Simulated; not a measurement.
# AuZr, r2SCAN with spin-orbit coupling: a self-consistent calculation at fixed positions

Program: an electronic-structure code (development build), plane waves with its own PAW datasets. The cell is a known structure type with other elements put in, then strained and with its atoms displaced. It was generated, and needn't be a real material.

## Input

Lengths are in Å, energies in eV and positions fractional. Keys for the starting density, mixing and convergence are left out.

```yaml
crystal:
  lattice:
    - [3.328308, -0.012715, 0.00332]
    - [-0.012715, 3.26431, 0.012728]
    - [0.00332, 0.012728, 3.30877]
  atoms:
    - { symbol: Au, position: [0.9945, 0.002305, 0.032013] }
    - { symbol: Zr, position: [0.498519, 0.511519, 0.519055] }
kpoints:
  mp_grid: { grid: [5, 6, 5], shift: [0.5, 0.5, 0.5] }
magnetization:
  noncollinear: true
  spin_orbit: true
scf:
  occupations: { method: gaussian, width: 0.2366 }
hamiltonian:
  pseudopotentials: { kind: paw_fr }
  xc: r2scan
basis:
  ecutwfc: 500
```

## Result

- Free energy: -17329.4341 eV per cell, -8664.7170 eV per atom (its zero depends on the PAW datasets)
- Energy extrapolated to zero smearing: -17329.4079 eV per cell
- Valence electrons: 31
- k-points at the start of the run: 75
- Spin: spinor wavefunctions, with every site's spin moment under 0.01 μB

Electrons near each atom are the smooth valence density's integral over a sphere (radii in Å: Au 1.40, Zr 1.40). The spheres may overlap, only waves up to 11 Å⁻¹ are summed, and the values aren't ionic charges.

| Atom | Electrons |
|---|---|
| Au 1 | 18.18 |
| Zr 2 | 10.11 |

Long-wave Fourier components of the smooth valence density, as its integral over the cell times exp(-iG·r), in electrons:

| h k l | d, Å | Re | Im |
|---|---|---|---|
| 1 0 0 | 3.328 | 6.15 | 0.38 |
| 0 0 1 | 3.309 | 5.94 | -1.77 |
| 0 1 0 | 3.264 | 6.12 | 0.29 |
| 1 0 1 | 2.349 | 13.0 | -1.94 |
| 1 0 -1 | 2.344 | 12.8 | 2.62 |
| 1 -1 0 | 2.340 | 13.0 | 0.77 |
| 0 1 1 | 2.333 | 12.7 | -2.68 |
| 1 1 0 | 2.321 | 12.9 | -0.08 |
| 0 1 -1 | 2.315 | 12.7 | 1.82 |
| 1 -1 -1 | 1.914 | 3.38 | 1.01 |
| 1 1 1 | 1.907 | 3.44 | -0.62 |
| 1 -1 1 | 1.907 | 3.42 | -0.85 |
| 1 1 -1 | 1.894 | 3.30 | 1.22 |
| 2 0 0 | 1.664 | 6.89 | 0.38 |

This state isn't known to be the ground state.
